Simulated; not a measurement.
# Bi2V2O8, PBE: a self-consistent calculation at fixed positions

Program: an electronic-structure code (development build), plane waves with its own PAW datasets. The cell matches entry 9013436 of the Crystallography Open Database, at 1.040 times its volume per atom.

## Input

Lengths are in Å, energies in eV and positions fractional. Keys for the starting density, mixing and convergence are left out.

```yaml
crystal:
  lattice:
    - [-2.65889443, 2.57507906, 5.92922376]
    - [2.65889443, -2.57507906, 5.92922376]
    - [2.62348006, 2.57507906, -5.92922376]
  atoms:
    - { symbol: Bi, position: [0.8863, 0.6363, 0.25] }
    - { symbol: Bi, position: [0.1137, 0.3637, 0.75] }
    - { symbol: V, position: [0.389, 0.139, 0.25], spin: 2.0 }
    - { symbol: V, position: [0.611, 0.861, 0.75], spin: 2.0 }
    - { symbol: O, position: [0.7201, 0.3617, 0.6612] }
    - { symbol: O, position: [0.2005, 0.0589, 0.8388] }
    - { symbol: O, position: [0.2799, 0.6383, 0.3388] }
    - { symbol: O, position: [0.7995, 0.9411, 0.1612] }
    - { symbol: O, position: [0.8287, 0.7108, 0.6433] }
    - { symbol: O, position: [0.5675, 0.1854, 0.8567] }
    - { symbol: O, position: [0.1713, 0.2892, 0.3567] }
    - { symbol: O, position: [0.4325, 0.8146, 0.1433] }
kpoints:
  mp_grid: { grid: [4, 4, 5], shift: [0.5, 0.0, 0.0] }
magnetization:
  spin_polarized: true
scf:
  occupations: { method: fermi_dirac }
hamiltonian:
  pseudopotentials: { kind: paw }
  xc: pbe
basis:
  ecutwfc: 420
```

## Result

- Free energy: -35160.7201 eV per cell, -2930.0600 eV per atom (its zero depends on the PAW datasets)
- Energy extrapolated to zero smearing: -35160.7201 eV per cell
- Valence electrons: 104
- k-points at the start of the run: 40
- Spin: collinear, with every site's spin moment under 0.01 μB

Electrons near each atom are the smooth valence density's integral over a sphere (radii in Å: Bi 1.40, V 1.40, O 0.95). The spheres may overlap, only waves up to 11 Å⁻¹ are summed, and the values aren't ionic charges.

| Atom | Electrons |
|---|---|
| Bi 1 | 12.50 |
| Bi 2 | 12.50 |
| V 3 | 14.09 |
| V 4 | 14.09 |
| O 5 | 5.71 |
| O 6 | 5.71 |
| O 7 | 5.71 |
| O 8 | 5.71 |
| O 9 | 5.62 |
| O 10 | 5.62 |
| O 11 | 5.62 |
| O 12 | 5.62 |

Long-wave Fourier components of the smooth valence density, as its integral over the cell times exp(-iG·r), in electrons:

| h k l | d, Å | Re | Im |
|---|---|---|---|
| 1 1 -1 | 5.929 | -9.09 | 0.00 |
| 1 0 -1 | 4.825 | 3.68 | 0.00 |
| 0 1 0 | 4.825 | 3.68 | 0.00 |
| 0 1 -1 | 4.724 | 2.74 | 0.00 |
| 1 0 0 | 4.724 | -2.74 | 0.00 |
| 2 1 -2 | 3.165 | -7.32 | 0.00 |
| 1 2 -1 | 3.165 | -7.32 | 0.00 |
| 0 2 -1 | 3.139 | 32.0 | 0.00 |
| 2 0 -1 | 3.139 | -32.0 | 0.00 |
| 1 2 -2 | 3.136 | 10.8 | 0.00 |
| 2 1 -1 | 3.136 | -10.8 | 0.00 |
| 1 1 -2 | 3.124 | 33.8 | 0.00 |
| 1 1 0 | 3.124 | -33.8 | 0.00 |
| 2 2 -2 | 2.965 | -15.8 | 0.00 |

This state isn't known to be the ground state.
